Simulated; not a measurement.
# BaTiGeH, PBE0: a self-consistent calculation at fixed positions

Program: an electronic-structure code (development build), plane waves with its own PAW datasets. The cell is a known structure type with other elements put in, at an estimated volume. It was generated, and needn't be a real material.

## Input

Lengths are in Å, energies in eV and positions fractional. Keys for the starting density, mixing and convergence are left out.

```yaml
crystal:
  lattice:
    - [2.148008, 3.720457, 0.0]
    - [-2.148008, 3.720457, 0.0]
    - [0.0, 0.0, 5.157446]
  atoms:
    - { symbol: Ba, position: [0.0, 0.0, 0.0] }
    - { symbol: Ti, position: [0.66667, 0.66666, 0.5395], spin: 1.0 }
    - { symbol: Ge, position: [0.33333, 0.33334, 0.4551] }
    - { symbol: H, position: [0.66667, 0.66666, 0.8703] }
kpoints:
  mp_grid: { grid: [5, 5, 4], shift: [0, 0, 0] }
magnetization:
  spin_polarized: true
scf:
  occupations: { method: fermi_dirac }
hamiltonian:
  pseudopotentials: { kind: paw }
  xc: pbe0
basis:
  ecutwfc: 420
```

## Result

- Free energy: -12765.5995 eV per cell, -3191.3999 eV per atom (its zero depends on the PAW datasets)
- Energy extrapolated to zero smearing: -12765.5991 eV per cell
- Valence electrons: 37
- k-points at the start of the run: 17
- Spin: collinear
- Total spin moment of the cell: about 1.0 μB

Electrons near each atom are the smooth valence density's integral over a sphere (radii in Å: Ba 1.40, Ti 1.40, Ge 1.40, H 0.66). The spheres may overlap, only waves up to 11 Å⁻¹ are summed, and the values aren't ionic charges. The spin moments are the program's own, from other spheres that don't overlap.

| Atom | Electrons | Spin moment, μB |
|---|---|---|
| Ba 1 | 7.41 | 0.01 |
| Ti 2 | 10.98 | 0.53 |
| Ge 3 | 13.24 | -0.06 |
| H 4 | 0.73 | 0.00 |

Long-wave Fourier components of the smooth valence density, as its integral over the cell times exp(-iG·r), in electrons:

| h k l | d, Å | Re | Im |
|---|---|---|---|
| 0 0 1 | 5.157 | -14.1 | -0.29 |
| 0 1 0 | 3.720 | -5.29 | -1.46 |
| 1 0 0 | 3.720 | -5.29 | -1.46 |
| 1 1 0 | 3.720 | -5.30 | 1.50 |
| 0 1 1 | 3.017 | 6.97 | 2.64 |
| 0 1 -1 | 3.017 | 15.8 | 2.37 |
| 1 0 1 | 3.017 | 6.97 | 2.64 |
| 1 0 -1 | 3.017 | 15.8 | 2.37 |
| 1 1 1 | 3.017 | 15.8 | -2.36 |
| 1 1 -1 | 3.017 | 6.97 | -2.69 |
| 0 0 2 | 2.579 | 15.4 | 2.47 |
| 1 2 0 | 2.148 | 14.7 | 0.01 |
| 1 -1 0 | 2.148 | 14.9 | 0.00 |
| 2 1 0 | 2.148 | 14.7 | 0.01 |

This state isn't known to be the ground state.
